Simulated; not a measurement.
# Os2As4, PBE0: a self-consistent calculation at fixed positions

Program: an electronic-structure code (development build), plane waves with its own PAW datasets. The cell matches entry 9009917 of the Crystallography Open Database, at 1.005 times its volume per atom.

## Input

Lengths are in Å, energies in eV and positions fractional. Keys for the starting density, mixing and convergence are left out.

```yaml
crystal:
  lattice:
    - [5.4208977, 0.0, 0.0]
    - [0.0, 6.20074966, 0.0]
    - [0.0, 0.0, 3.01793191]
  atoms:
    - { symbol: Os, position: [0.0, 0.0, 0.0], spin: 2.0 }
    - { symbol: Os, position: [0.5, 0.5, 0.5], spin: 2.0 }
    - { symbol: As, position: [0.1701, 0.3671, 0.0] }
    - { symbol: As, position: [0.8299, 0.6329, 0.0] }
    - { symbol: As, position: [0.6701, 0.1329, 0.5] }
    - { symbol: As, position: [0.3299, 0.8671, 0.5] }
kpoints:
  mp_grid: { grid: [2, 2, 4], shift: [0, 0, 0] }
magnetization:
  spin_polarized: true
scf:
  occupations: { method: fermi_dirac }
hamiltonian:
  pseudopotentials: { kind: paw }
  xc: pbe0
basis:
  ecutwfc: 420
```

## Result

The hybrid ran on the mesh above. Its free energy and density were then corrected to a 4×3×6 mesh, by adding the change that a PBE run showed between the two meshes.

- Free energy: -42197.6006 eV per cell, -7032.9334 eV per atom (its zero depends on the PAW datasets)
- Valence electrons: 92
- k-points at the start of the run: 12
- Spin: collinear, with every site's spin moment under 0.01 μB

Electrons near each atom are the smooth valence density's integral over a sphere (radii in Å: Os 1.40, As 1.40). The spheres may overlap, only waves up to 11 Å⁻¹ are summed, and the values aren't ionic charges.

| Atom | Electrons |
|---|---|
| Os 1 | 15.16 |
| Os 2 | 15.16 |
| As 3 | 14.36 |
| As 4 | 14.36 |
| As 5 | 14.36 |
| As 6 | 14.36 |

Long-wave Fourier components of the smooth valence density, as its integral over the cell times exp(-iG·r), in electrons:

| h k l | d, Å | Re | Im |
|---|---|---|---|
| 1 1 0 | 4.081 | 8.06 | 0.00 |
| 1 -1 0 | 4.081 | 8.06 | 0.00 |
| 0 2 0 | 3.100 | 14.6 | 0.00 |
| 0 1 1 | 2.714 | -8.77 | 0.00 |
| 0 1 -1 | 2.714 | -8.77 | 0.00 |
| 2 0 0 | 2.710 | -3.92 | 0.00 |
| 1 2 0 | 2.691 | 32.2 | 0.00 |
| 1 -2 0 | 2.691 | -32.2 | 0.00 |
| 1 0 1 | 2.637 | 33.5 | 0.00 |
| 1 0 -1 | 2.637 | 33.5 | 0.00 |
| 2 1 0 | 2.483 | -21.8 | 0.00 |
| 2 -1 0 | 2.483 | 21.8 | 0.00 |
| 1 1 1 | 2.427 | -22.2 | 0.00 |
| 1 1 -1 | 2.427 | -22.2 | 0.00 |

This state isn't known to be the ground state.
